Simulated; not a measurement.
# CoAuF6, a composed functional: a self-consistent calculation at fixed positions

Program: an electronic-structure code (development build), plane waves with its own PAW datasets. The cell is a known structure type with other elements put in, at an estimated volume. It was generated, and needn't be a real material.

## Input

Lengths are in Å, energies in eV and positions fractional. Keys for the starting density, mixing and convergence are left out.

```yaml
crystal:
  lattice:
    - [3.44785422, 1.99062103, 2.2430645]
    - [-3.44785422, 1.99062103, 2.2430645]
    - [0.0, -3.98124205, 2.2430645]
  atoms:
    - { symbol: Co, position: [0.5, 0.5001, 0.5] }
    - { symbol: Au, position: [0.0, 0.0, 0.0] }
    - { symbol: F, position: [0.2787, 0.2787, 0.9493] }
    - { symbol: F, position: [0.9493, 0.2787, 0.2787] }
    - { symbol: F, position: [0.2787, 0.9493, 0.2787] }
    - { symbol: F, position: [0.0507, 0.7213, 0.7213] }
    - { symbol: F, position: [0.7213, 0.7213, 0.0507] }
    - { symbol: F, position: [0.7213, 0.0507, 0.7213] }
kpoints:
  mp_grid: { grid: [4, 4, 4], shift: [0.0, 0.0, 0.0] }
magnetization:
  spin_polarized: false
scf:
  occupations: { method: fermi_dirac }
  lower_state_search: "off"
hamiltonian:
  pseudopotentials: { kind: paw }
  xc: { exchange: r2scan, correlation: pbesol }
basis:
  ecutwfc: 500
```

## Result

- Free energy: -23165.5949 eV per cell, -2895.6994 eV per atom (its zero depends on the PAW datasets)
- Energy extrapolated to zero smearing: -23165.4378 eV per cell
- Valence electrons: 78
- k-points at the start of the run: 24
- Spin: not polarised

Electrons near each atom are the smooth valence density's integral over a sphere (radii in Å: Co 1.39, Au 1.40, F 0.96). The spheres may overlap, only waves up to 11 Å⁻¹ are summed, and the values aren't ionic charges.

| Atom | Electrons |
|---|---|
| Co 1 | 15.61 |
| Au 2 | 21.25 |
| F 3 | 6.91 |
| F 4 | 6.91 |
| F 5 | 6.91 |
| F 6 | 6.91 |
| F 7 | 6.91 |
| F 8 | 6.91 |

Long-wave Fourier components of the smooth valence density, as its integral over the cell times exp(-iG·r), in electrons:

| h k l | d, Å | Re | Im |
|---|---|---|---|
| 0 0 1 | 4.467 | 7.49 | 0.00 |
| 1 0 0 | 4.467 | 7.49 | 0.00 |
| 0 1 0 | 4.467 | 7.49 | 0.01 |
| 1 0 -1 | 3.448 | 26.3 | 0.00 |
| 0 1 -1 | 3.448 | 26.3 | -0.01 |
| 1 -1 0 | 3.448 | 26.3 | 0.01 |
| 0 1 1 | 2.931 | 16.5 | -0.01 |
| 1 1 0 | 2.931 | 16.5 | -0.01 |
| 1 0 1 | 2.931 | 16.5 | 0.00 |
| 1 1 -1 | 2.729 | 9.94 | 0.01 |
| 1 -1 -1 | 2.729 | 9.94 | -0.01 |
| 1 -1 1 | 2.729 | 9.94 | -0.01 |
| 1 1 1 | 2.243 | -29.2 | 0.01 |
| 0 0 2 | 2.233 | 9.40 | 0.00 |

This state isn't known to be the ground state.
